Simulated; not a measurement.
# Zr2H2Br2, r2SCAN: a self-consistent calculation at fixed positions

Program: an electronic-structure code (development build), plane waves with its own PAW datasets. The cell is a known structure type with other elements put in, then strained and with its atoms displaced. It was generated, and needn't be a real material.

## Input

Lengths are in Å, energies in eV and positions fractional. Keys for the starting density, mixing and convergence are left out.

```yaml
crystal:
  lattice:
    - [3.938632, -0.047102, 0.026204]
    - [-0.047102, 3.985422, 0.022725]
    - [0.044905, 0.038943, 6.972314]
  atoms:
    - { symbol: Zr, position: [0.007059, 0.497812, 0.155608] }
    - { symbol: Zr, position: [0.511698, 0.991169, 0.843937] }
    - { symbol: H, position: [0.003379, 0.998889, 0.009826] }
    - { symbol: H, position: [0.490434, 0.506453, 0.993275] }
    - { symbol: Br, position: [0.019632, 0.484801, 0.683139] }
    - { symbol: Br, position: [0.498543, 0.001873, 0.314898] }
kpoints:
  mp_grid: { grid: [5, 5, 3], shift: [0.0, 0.0, 0.5] }
magnetization:
  spin_polarized: false
scf:
  occupations: { method: fermi_dirac, width: 0.0987 }
  lower_state_search: "off"
hamiltonian:
  pseudopotentials: { kind: paw }
  xc: r2scan
basis:
  ecutwfc: 500
```

## Result

- Free energy: -14010.1050 eV per cell, -2335.0175 eV per atom (its zero depends on the PAW datasets)
- Energy extrapolated to zero smearing: -14010.0039 eV per cell
- Valence electrons: 40
- k-points at the start of the run: 38
- Spin: not polarised

Electrons near each atom are the smooth valence density's integral over a sphere (radii in Å: Zr 1.40, H 0.66, Br 1.40). The spheres may overlap, only waves up to 11 Å⁻¹ are summed, and the values aren't ionic charges.

| Atom | Electrons |
|---|---|
| Zr 1 | 9.86 |
| Zr 2 | 9.86 |
| H 3 | 0.66 |
| H 4 | 0.66 |
| Br 5 | 6.13 |
| Br 6 | 6.13 |

Long-wave Fourier components of the smooth valence density, as its integral over the cell times exp(-iG·r), in electrons:

| h k l | d, Å | Re | Im |
|---|---|---|---|
| 0 0 1 | 6.971 | 8.58 | -0.03 |
| 0 1 0 | 3.984 | 0.01 | -0.09 |
| 1 0 0 | 3.938 | -0.02 | -0.41 |
| 0 0 2 | 3.486 | -8.15 | -0.10 |
| 0 1 1 | 3.477 | -0.11 | 5.01 |
| 1 0 1 | 3.448 | -0.30 | -4.55 |
| 0 1 -1 | 3.442 | 0.13 | -4.24 |
| 1 0 -1 | 3.409 | 0.29 | 4.99 |
| 1 -1 0 | 2.835 | -14.6 | 1.59 |
| 1 1 0 | 2.768 | -14.1 | 0.34 |
| 0 1 2 | 2.639 | -0.54 | 12.5 |
| 1 0 2 | 2.627 | -0.66 | -12.5 |
| 1 -1 1 | 2.627 | -3.34 | 0.47 |
| 1 -1 -1 | 2.625 | -1.84 | 0.34 |

This state isn't known to be the ground state.
